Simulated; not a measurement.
# Br3Be2, revPBE with spin-orbit coupling: a self-consistent calculation at fixed positions

Program: an electronic-structure code (development build), plane waves with its own PAW datasets. The cell is a crystal's, with a point defect. It was generated, and needn't be a real material.

## Input

Lengths are in Å, energies in eV and positions fractional. Keys for the starting density, mixing and convergence are left out.

```yaml
crystal:
  lattice:
    - [0.04427, 0.13292, 5.658075]
    - [5.565399, -0.077676, 0.044478]
    - [2.688, 5.420266, -2.682044]
  atoms:
    - { symbol: Br, position: [0.062512, 0.089315, 0.212221] }
    - { symbol: Br, position: [0.881967, 0.91053, 0.727659] }
    - { symbol: Br, position: [0.606216, 0.70488, 0.236953] }
    - { symbol: Be, position: [0.216805, 0.021904, 0.980836] }
    - { symbol: Be, position: [0.750066, 0.966721, 0.015938] }
kpoints:
  mp_grid: { grid: [4, 4, 3], shift: [0.0, 0.0, 0.5] }
magnetization:
  noncollinear: true
  spin_orbit: true
scf:
  occupations: { method: gaussian, width: 0.0318 }
hamiltonian:
  pseudopotentials: { kind: paw_fr }
  xc: revpbe
basis:
  ecutwfc: 420
```

## Result

- Free energy: -8552.8036 eV per cell, -1710.5607 eV per atom (its zero depends on the PAW datasets)
- Energy extrapolated to zero smearing: -8552.8007 eV per cell
- Valence electrons: 25
- k-points at the start of the run: 26
- Spin: spinor wavefunctions, with every site's spin moment under 0.01 μB

Electrons near each atom are the smooth valence density's integral over a sphere (radii in Å: Br 1.40, Be 1.31). The spheres may overlap, only waves up to 11 Å⁻¹ are summed, and the values aren't ionic charges.

| Atom | Electrons |
|---|---|
| Br 1 | 6.21 |
| Br 2 | 6.08 |
| Br 3 | 6.17 |
| Be 4 | 1.71 |
| Be 5 | 2.07 |

Long-wave Fourier components of the smooth valence density, as its integral over the cell times exp(-iG·r), in electrons:

| h k l | d, Å | Re | Im |
|---|---|---|---|
| 0 0 1 | 5.519 | 3.52 | -5.11 |
| 1 0 0 | 5.129 | 4.70 | 4.73 |
| 0 1 0 | 5.024 | 9.45 | 4.95 |
| 1 0 -1 | 4.940 | 2.29 | -3.78 |
| 0 1 1 | 4.914 | 2.14 | 0.96 |
| 1 1 0 | 3.999 | 1.85 | -3.24 |
| 1 -1 -1 | 3.932 | -1.39 | 3.57 |
| 1 -1 0 | 3.284 | 9.54 | 3.11 |
| 1 1 1 | 3.258 | -8.50 | -1.08 |
| 1 1 -1 | 3.219 | 8.59 | -1.56 |
| 1 0 1 | 3.151 | -0.85 | 1.57 |
| 1 -1 -2 | 3.127 | -8.81 | -0.04 |
| 0 1 -1 | 3.109 | 1.37 | -1.12 |
| 0 1 2 | 3.031 | -2.75 | -4.55 |

A later search on this cell and these settings reached a state 63 meV per atom lower, so the state above isn't the ground state.
